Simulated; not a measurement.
# N2SiCl6, HSE06: a self-consistent calculation at fixed positions

Program: an electronic-structure code (development build), plane waves with its own PAW datasets. The cell is a known structure type with other elements put in, at an estimated volume. It was generated, and needn't be a real material.

## Input

Lengths are in Å, energies in eV and positions fractional. Keys for the starting density, mixing and convergence are left out.

```yaml
crystal:
  lattice:
    - [3.669626, 6.355977, 0.0]
    - [-3.669626, 6.355977, 0.0]
    - [0.0, 0.0, 6.085589]
  atoms:
    - { symbol: "N", position: [0.33333, 0.33334, 0.33] }
    - { symbol: "N", position: [0.66667, 0.66666, 0.67] }
    - { symbol: Si, position: [0.0, 0.0, 0.0] }
    - { symbol: Cl, position: [0.139, 0.722, 0.799] }
    - { symbol: Cl, position: [0.139, 0.139, 0.799] }
    - { symbol: Cl, position: [0.722, 0.139, 0.799] }
    - { symbol: Cl, position: [0.861, 0.278, 0.201] }
    - { symbol: Cl, position: [0.278, 0.861, 0.201] }
    - { symbol: Cl, position: [0.861, 0.861, 0.201] }
kpoints:
  mp_grid: { grid: [2, 2, 2], shift: [0, 0, 0] }
magnetization:
  spin_polarized: false
scf:
  occupations: { method: fermi_dirac }
hamiltonian:
  pseudopotentials: { kind: paw }
  xc: hse06
basis:
  ecutwfc: 420
```

## Result

The hybrid ran on the mesh above. Its free energy and density were then corrected to a 3×3×3 mesh, by adding the change that a PBE run showed between the two meshes.

- Free energy: -7869.2070 eV per cell, -874.3563 eV per atom (its zero depends on the PAW datasets)
- Valence electrons: 56
- k-points at the start of the run: 4
- Spin: not polarised

Electrons near each atom are the smooth valence density's integral over a sphere (radii in Å: N 1.02, Si 1.40, Cl 1.28). The spheres may overlap, only waves up to 11 Å⁻¹ are summed, and the values aren't ionic charges.

| Atom | Electrons |
|---|---|
| N 1 | 3.88 |
| N 2 | 3.88 |
| Si 3 | 4.47 |
| Cl 4 | 6.20 |
| Cl 5 | 6.20 |
| Cl 6 | 6.20 |
| Cl 7 | 6.20 |
| Cl 8 | 6.20 |
| Cl 9 | 6.20 |

Long-wave Fourier components of the smooth valence density, as its integral over the cell times exp(-iG·r), in electrons:

| h k l | d, Å | Re | Im |
|---|---|---|---|
| 0 1 0 | 6.356 | 11.7 | 0.00 |
| 1 1 0 | 6.356 | 11.7 | 0.00 |
| 1 0 0 | 6.356 | 11.7 | 0.00 |
| 0 0 1 | 6.086 | 9.46 | 0.00 |
| 0 1 1 | 4.396 | 6.58 | 0.00 |
| 0 1 -1 | 4.396 | 7.66 | 0.00 |
| 1 0 1 | 4.396 | 6.58 | 0.00 |
| 1 0 -1 | 4.396 | 7.66 | 0.00 |
| 1 1 1 | 4.396 | 7.66 | 0.00 |
| 1 1 -1 | 4.396 | 6.58 | 0.00 |
| 1 2 0 | 3.670 | 2.30 | 0.00 |
| 1 -1 0 | 3.670 | 2.30 | 0.00 |
| 2 1 0 | 3.670 | 2.30 | 0.00 |
| 0 2 0 | 3.178 | -11.8 | 0.00 |

This state isn't known to be the ground state.
